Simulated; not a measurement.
# Ge2Fe2Dy, PBE: a self-consistent calculation at fixed positions

Program: an electronic-structure code (development build), plane waves with its own PAW datasets. The cell matches entry 1525172 of the Crystallography Open Database, at 0.966 times its volume per atom.

## Input

Lengths are in Å, energies in eV and positions fractional. Keys for the starting density, mixing and convergence are left out.

```yaml
crystal:
  lattice:
    - [-1.95561823, 1.95561823, 5.16407755]
    - [1.95561823, -1.95561823, 5.16407755]
    - [1.95561823, 1.95561823, -5.16407755]
  atoms:
    - { symbol: Ge, position: [0.38, 0.38, 0.0] }
    - { symbol: Ge, position: [0.62, 0.62, 0.0] }
    - { symbol: Fe, position: [0.75, 0.25, 0.5] }
    - { symbol: Fe, position: [0.25, 0.75, 0.5] }
    - { symbol: Dy, position: [0.0, 0.0, 0.0] }
kpoints:
  mp_grid: { grid: [5, 5, 6], shift: [0.5, 0.5, 0.0] }
magnetization:
  spin_polarized: true
scf:
  occupations: { method: fermi_dirac }
hamiltonian:
  pseudopotentials: { kind: paw }
  xc: pbe
basis:
  ecutwfc: 420
```

## Result

- Free energy: -28158.5174 eV per cell, -5631.7035 eV per atom (its zero depends on the PAW datasets)
- Energy extrapolated to zero smearing: -28158.3783 eV per cell
- Valence electrons: 80
- k-points at the start of the run: 76 (the crystal's symmetry wasn't imposed)
- Spin: collinear
- Total spin moment of the cell: about 7.1 μB

Electrons near each atom are the smooth valence density's integral over a sphere (radii in Å: Ge 1.40, Fe 1.40, Dy 1.40). The spheres may overlap, only waves up to 11 Å⁻¹ are summed, and the values aren't ionic charges. The spin moments are the program's own, from other spheres that don't overlap.

| Atom | Electrons | Spin moment, μB |
|---|---|---|
| Ge 1 | 13.50 | -0.04 |
| Ge 2 | 13.50 | -0.04 |
| Fe 3 | 15.91 | 1.22 |
| Fe 4 | 15.91 | 1.22 |
| Dy 5 | 17.85 | 4.69 |

Long-wave Fourier components of the smooth valence density, as its integral over the cell times exp(-iG·r), in electrons:

| h k l | d, Å | Re | Im |
|---|---|---|---|
| 1 1 -1 | 5.164 | -10.2 | 0.00 |
| 0 1 0 | 3.658 | -1.36 | 0.00 |
| 0 1 -1 | 3.658 | -1.35 | 0.00 |
| 1 0 0 | 3.658 | -1.35 | 0.00 |
| 1 0 -1 | 3.658 | -1.36 | 0.00 |
| 0 0 1 | 2.766 | 8.45 | 0.00 |
| 1 -1 0 | 2.766 | 8.45 | 0.00 |
| 1 2 -1 | 2.584 | 22.4 | 0.00 |
| 1 2 -2 | 2.584 | 22.4 | 0.00 |
| 2 1 -1 | 2.584 | 22.4 | 0.00 |
| 2 1 -2 | 2.584 | 22.4 | 0.00 |
| 2 2 -2 | 2.582 | 14.3 | 0.00 |
| 0 2 -1 | 2.438 | 31.6 | 0.00 |
| 1 1 0 | 2.438 | 31.6 | 0.00 |

This state isn't known to be the ground state. An open f shell has many self-consistent states, and a run often ends in a higher one.
